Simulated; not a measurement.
# Si2NdCo2, PBE: a self-consistent calculation at fixed positions

Program: an electronic-structure code (development build), plane waves with its own PAW datasets. The cell is disordered. It was generated, and needn't be a real material.

## Input

Lengths are in Å, energies in eV and positions fractional. Keys for the starting density, mixing and convergence are left out.

```yaml
crystal:
  lattice:
    - [4.762274, 0.014566, 0.50165]
    - [-0.751077, 4.163035, -0.805192]
    - [-0.203354, -0.335893, 4.392466]
  atoms:
    - { symbol: Si, position: [0.949423, 0.254555, 0.214878] }
    - { symbol: Si, position: [0.6134, 0.983349, 0.48144] }
    - { symbol: Nd, position: [0.806902, 0.620641, 0.833932] }
    - { symbol: Co, position: [0.424463, 0.081818, 0.049306] }
    - { symbol: Co, position: [0.171594, 0.141919, 0.61661] }
kpoints:
  mp_grid: { grid: [4, 5, 4], shift: [0.0, 0.0, 0.5] }
magnetization:
  spin_polarized: false
scf:
  occupations: { method: fermi_dirac }
  lower_state_search: "off"
hamiltonian:
  pseudopotentials: { kind: paw }
  xc: pbe
basis:
  ecutwfc: 420
```

## Result

- Free energy: -18853.5201 eV per cell, -3770.7040 eV per atom (its zero depends on the PAW datasets)
- Energy extrapolated to zero smearing: -18853.2477 eV per cell
- Valence electrons: 56
- k-points at the start of the run: 40
- Spin: not polarised

Electrons near each atom are the smooth valence density's integral over a sphere (radii in Å: Si 1.40, Nd 1.40, Co 1.39). The spheres may overlap, only waves up to 11 Å⁻¹ are summed, and the values aren't ionic charges.

| Atom | Electrons |
|---|---|
| Si 1 | 3.66 |
| Si 2 | 3.70 |
| Nd 3 | 11.74 |
| Co 4 | 16.71 |
| Co 5 | 16.75 |

Long-wave Fourier components of the smooth valence density, as its integral over the cell times exp(-iG·r), in electrons:

| h k l | d, Å | Re | Im |
|---|---|---|---|
| 1 0 0 | 4.701 | -2.27 | -8.29 |
| 0 0 1 | 4.268 | 6.01 | 10.9 |
| 0 1 0 | 4.098 | 16.9 | -13.8 |
| 1 -1 0 | 3.411 | 7.19 | -18.1 |
| 0 1 -1 | 3.403 | 1.57 | 6.40 |
| 1 0 1 | 3.177 | -12.5 | 14.2 |
| 1 0 -1 | 3.143 | -13.8 | -3.25 |
| 1 -1 1 | 2.993 | -9.31 | 1.20 |
| 1 1 0 | 2.844 | -22.9 | -13.8 |
| 0 1 1 | 2.649 | 2.10 | 1.34 |
| 1 1 -1 | 2.569 | -18.1 | 10.4 |
| 1 -1 -1 | 2.425 | -15.5 | -20.6 |
| 2 0 0 | 2.350 | -2.73 | 2.60 |
| 2 -1 0 | 2.220 | 8.16 | 0.53 |

This state isn't known to be the ground state.
